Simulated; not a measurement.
# H2Sm, a composed functional: a self-consistent calculation at fixed positions

Program: an electronic-structure code (development build), plane waves with its own PAW datasets. The cell is a crystal's, with a point defect. It was generated, and needn't be a real material.

## Input

Lengths are in Å, energies in eV and positions fractional. Keys for the starting density, mixing and convergence are left out.

```yaml
crystal:
  lattice:
    - [-0.021936, 2.615561, 2.666233]
    - [2.60677, -0.028281, 2.672578]
    - [2.640687, 2.655822, -0.062197]
  atoms:
    - { symbol: H, position: [0.979076, 0.935094, 0.999776] }
    - { symbol: H, position: [0.178175, 0.195842, 0.276454] }
    - { symbol: Sm, position: [0.806144, 0.699645, 0.786285], spin: 5.0 }
kpoints:
  mp_grid: { grid: [4, 4, 4], shift: [0, 0, 0] }
magnetization:
  spin_polarized: true
scf:
  occupations: { method: fermi_dirac }
hamiltonian:
  pseudopotentials: { kind: paw }
  xc:
    exchange: pbe
    correlation: pbe
    exx: { coeff: 0.248, omega: 0.26 }
basis:
  ecutwfc: 420
```

## Result

The hybrid ran on the mesh above. Its free energy and density were then corrected to a 6×6×6 mesh, by adding the change that a PBE run showed between the two meshes.

- Free energy: -8279.2676 eV per cell, -2759.7559 eV per atom (its zero depends on the PAW datasets)
- Valence electrons: 18
- k-points at the start of the run: 36
- Spin: collinear
- Total spin moment of the cell: about 6.0 μB

Electrons near each atom are the smooth valence density's integral over a sphere (radii in Å: H 0.66, Sm 1.40). The spheres may overlap, only waves up to 11 Å⁻¹ are summed, and the values aren't ionic charges. The spin moments are the program's own, from other spheres that don't overlap.

| Atom | Electrons | Spin moment, μB |
|---|---|---|
| H 1 | 0.73 | -0.02 |
| H 2 | 0.63 | -0.03 |
| Sm 3 | 13.78 | 5.04 |

Long-wave Fourier components of the smooth valence density, as the integral over the cell of the density times exp(-iG·r), in electrons:

| h k l | d, Å | Re | Im |
|---|---|---|---|
| 0 0 1 | 3.125 | 2.73 | 8.06 |
| 0 1 0 | 3.072 | -1.78 | 8.07 |
| 1 0 0 | 3.063 | 4.24 | 7.79 |
| 1 1 1 | 3.030 | -2.04 | -7.42 |
| 1 1 0 | 2.699 | -7.68 | 0.14 |
| 1 0 1 | 2.649 | -6.36 | 4.09 |
| 0 1 1 | 2.634 | -7.60 | -0.52 |
| 0 1 -1 | 1.915 | 4.93 | 2.88 |
| 1 0 -1 | 1.905 | 5.53 | -0.29 |
| 1 1 2 | 1.872 | 4.79 | -1.70 |
| 2 1 1 | 1.867 | 4.24 | -1.97 |
| 1 2 1 | 1.866 | 5.02 | 0.97 |
| 1 -1 0 | 1.864 | 4.40 | -2.90 |
| 1 1 -1 | 1.643 | -0.10 | 3.35 |

A later search on this cell and these settings reached a state 13 meV per atom lower, so the state above isn't the ground state. The atoms' spin moments are those before the correction to the finer mesh. A hybrid can settle in a wrong state on a partly filled d or f shell, so these values are doubtful.
